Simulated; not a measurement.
# Lu4Ag2, PBEsol: a self-consistent calculation at fixed positions

Program: an electronic-structure code (development build), plane waves with its own PAW datasets. The cell is a known structure type with other elements put in, at an estimated volume. It was generated, and needn't be a real material.

## Input

Lengths are in Å, energies in eV and positions fractional. Keys for the starting density, mixing and convergence are left out.

```yaml
crystal:
  lattice:
    - [3.026576, 5.236893, 0.0]
    - [3.026576, -5.236893, 0.0]
    - [0.0, 0.0, -6.383324]
  atoms:
    - { symbol: Lu, position: [0.6667, 0.3333, 0.75] }
    - { symbol: Lu, position: [0.3333, 0.6667, 0.25] }
    - { symbol: Ag, position: [0.3333, 0.6667, 0.75] }
    - { symbol: Ag, position: [0.6667, 0.3333, 0.25] }
    - { symbol: Lu, position: [0.0, 0.0, 0.0] }
    - { symbol: Lu, position: [0.0, 0.0, 0.5] }
kpoints:
  mp_grid: { grid: [4, 4, 3], shift: [0.5, 0.5, 0.5] }
magnetization:
  spin_polarized: false
scf:
  occupations: { method: fermi_dirac }
  lower_state_search: "off"
hamiltonian:
  pseudopotentials: { kind: paw }
  xc: pbesol
basis:
  ecutwfc: 420
```

## Result

- Free energy: -73487.8748 eV per cell, -12247.9791 eV per atom (its zero depends on the PAW datasets)
- Energy extrapolated to zero smearing: -73487.7407 eV per cell
- Valence electrons: 138
- k-points at the start of the run: 12
- Spin: not polarised

Electrons near each atom are the smooth valence density's integral over a sphere (radii in Å: Lu 1.40, Ag 1.40). The spheres may overlap, only waves up to 11 Å⁻¹ are summed, and the values aren't ionic charges.

| Atom | Electrons |
|---|---|
| Lu 1 | 22.58 |
| Lu 2 | 22.58 |
| Ag 3 | 17.90 |
| Ag 4 | 17.90 |
| Lu 5 | 22.71 |
| Lu 6 | 22.71 |

Long-wave Fourier components of the smooth valence density, as its integral over the cell times exp(-iG·r), in electrons:

| h k l | d, Å | Re | Im |
|---|---|---|---|
| 0 1 0 | 5.241 | 5.11 | 0.00 |
| 1 0 0 | 5.241 | 5.11 | 0.00 |
| 1 -1 0 | 5.237 | 5.07 | 0.00 |
| 0 1 1 | 4.051 | 8.02 | 0.00 |
| 0 1 -1 | 4.051 | -8.02 | 0.00 |
| 1 0 1 | 4.051 | -8.02 | 0.00 |
| 1 0 -1 | 4.051 | 8.02 | 0.00 |
| 1 -1 1 | 4.049 | 8.01 | 0.00 |
| 1 -1 -1 | 4.049 | -8.01 | 0.00 |
| 0 0 2 | 3.192 | -26.6 | 0.00 |
| 1 1 0 | 3.027 | 94.0 | 0.00 |
| 1 -2 0 | 3.024 | 94.0 | 0.00 |
| 2 -1 0 | 3.024 | 94.0 | 0.00 |
| 0 1 2 | 2.726 | 59.9 | 0.00 |

This state isn't known to be the ground state.
